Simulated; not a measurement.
# Ru2ZnTe4, PBE: a self-consistent calculation at fixed positions

Program: an electronic-structure code (development build), plane waves with its own PAW datasets. The cell is a known structure type with other elements put in, at an estimated volume. It was generated, and needn't be a real material.

## Input

Lengths are in Å, energies in eV and positions fractional. Keys for the starting density, mixing and convergence are left out.

```yaml
crystal:
  lattice:
    - [0.0, 5.960818, 0.0]
    - [5.960818, 0.0, 0.0]
    - [2.980409, 2.980409, -5.95887]
  atoms:
    - { symbol: Ru, position: [0.5, 0.5, 0.0] }
    - { symbol: Ru, position: [0.75, 0.25, 0.5] }
    - { symbol: Zn, position: [0.0, 0.0, 0.0] }
    - { symbol: Te, position: [0.375, 0.375, 0.75] }
    - { symbol: Te, position: [0.625, 0.125, 0.25] }
    - { symbol: Te, position: [0.875, 0.875, 0.75] }
    - { symbol: Te, position: [0.125, 0.625, 0.25] }
kpoints:
  mp_grid: { grid: [4, 4, 3], shift: [0.0, 0.0, 0.5] }
magnetization:
  spin_polarized: false
scf:
  occupations: { method: gaussian, width: 0.1329 }
  lower_state_search: "off"
hamiltonian:
  pseudopotentials: { kind: paw }
  xc: pbe
basis:
  ecutwfc: 420
```

## Result

- Free energy: -42995.1037 eV per cell, -6142.1577 eV per atom (its zero depends on the PAW datasets)
- Energy extrapolated to zero smearing: -42995.0767 eV per cell
- Valence electrons: 108
- k-points at the start of the run: 26
- Spin: not polarised

Electrons near each atom are the smooth valence density's integral over a sphere (radii in Å: Ru 1.40, Zn 1.40, Te 1.40). The spheres may overlap, only waves up to 11 Å⁻¹ are summed, and the values aren't ionic charges.

| Atom | Electrons |
|---|---|
| Ru 1 | 15.13 |
| Ru 2 | 15.14 |
| Zn 3 | 11.40 |
| Te 4 | 14.17 |
| Te 5 | 14.17 |
| Te 6 | 14.17 |
| Te 7 | 14.17 |

Long-wave Fourier components of the smooth valence density, as its integral over the cell times exp(-iG·r), in electrons:

| h k l | d, Å | Re | Im |
|---|---|---|---|
| 0 0 1 | 5.959 | 10.7 | 0.00 |
| 0 1 0 | 5.331 | -3.00 | -13.4 |
| 0 1 1 | 5.331 | -3.00 | 13.4 |
| 1 0 0 | 5.331 | -3.00 | 13.4 |
| 1 0 1 | 5.331 | -3.00 | -13.4 |
| 1 1 1 | 4.215 | 9.73 | 0.00 |
| 1 -1 0 | 4.215 | 9.73 | 0.00 |
| 1 1 0 | 3.441 | 30.6 | 41.7 |
| 1 1 2 | 3.441 | 30.6 | -41.7 |
| 1 -1 1 | 3.441 | 30.6 | 41.7 |
| 1 -1 -1 | 3.441 | 30.6 | -41.7 |
| 0 1 2 | 3.306 | -1.59 | -10.4 |
| 0 1 -1 | 3.306 | -1.59 | 10.4 |
| 1 0 2 | 3.306 | -1.59 | 10.4 |

This state isn't known to be the ground state.
